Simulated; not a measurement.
# C2Tb, r2SCAN: a self-consistent calculation at fixed positions

Program: an electronic-structure code (development build), plane waves with its own PAW datasets. The cell matches entry 1528324 of the Crystallography Open Database, at 0.980 times its volume per atom.

## Input

Lengths are in Å, energies in eV and positions fractional. Keys for the starting density, mixing and convergence are left out.

```yaml
crystal:
  lattice:
    - [-1.82665384, 1.82665384, 3.08216795]
    - [1.82665384, -1.82665384, 3.08216795]
    - [1.82665384, 1.82665384, -3.08216795]
  atoms:
    - { symbol: C, position: [0.396, 0.396, 0.0] }
    - { symbol: C, position: [0.604, 0.604, 0.0] }
    - { symbol: Tb, position: [0.0, 0.0, 0.0] }
kpoints:
  mp_grid: { grid: [6, 6, 7], shift: [0.5, 0.5, 0.0] }
magnetization:
  spin_polarized: false
scf:
  occupations: { method: cold, width: 0.0645 }
hamiltonian:
  pseudopotentials: { kind: paw }
  xc: r2scan
basis:
  ecutwfc: 500
```

## Result

- Free energy: -10455.6177 eV per cell, -3485.2059 eV per atom (its zero depends on the PAW datasets)
- Energy extrapolated to zero smearing: -10455.6171 eV per cell
- Valence electrons: 27
- k-points at the start of the run: 126 (the crystal's symmetry wasn't imposed)
- Spin: not polarised

Electrons near each atom are the smooth valence density's integral over a sphere (radii in Å: C 1.06, Tb 1.40). The spheres may overlap, only waves up to 11 Å⁻¹ are summed, and the values aren't ionic charges.

| Atom | Electrons |
|---|---|
| C 1 | 4.30 |
| C 2 | 4.30 |
| Tb 3 | 16.86 |

Long-wave Fourier components of the smooth valence density, as its integral over the cell times exp(-iG·r), in electrons:

| h k l | d, Å | Re | Im |
|---|---|---|---|
| 0 1 0 | 3.143 | 8.05 | 0.00 |
| 0 1 -1 | 3.143 | 8.05 | 0.00 |
| 1 0 0 | 3.143 | 8.05 | 0.00 |
| 1 0 -1 | 3.143 | 8.05 | 0.00 |
| 1 1 -1 | 3.082 | 12.8 | 0.00 |
| 0 0 1 | 2.583 | 14.3 | 0.00 |
| 1 -1 0 | 2.583 | 14.3 | 0.00 |
| 0 2 -1 | 1.980 | 8.17 | 0.00 |
| 1 1 0 | 1.980 | 8.18 | 0.00 |
| 1 1 -2 | 1.980 | 8.17 | 0.00 |
| 2 0 -1 | 1.980 | 8.17 | 0.00 |
| 1 -1 1 | 1.827 | 8.69 | 0.00 |
| 1 -1 -1 | 1.827 | 8.69 | 0.00 |
| 1 2 -2 | 1.791 | 7.06 | 0.00 |

This state isn't known to be the ground state.
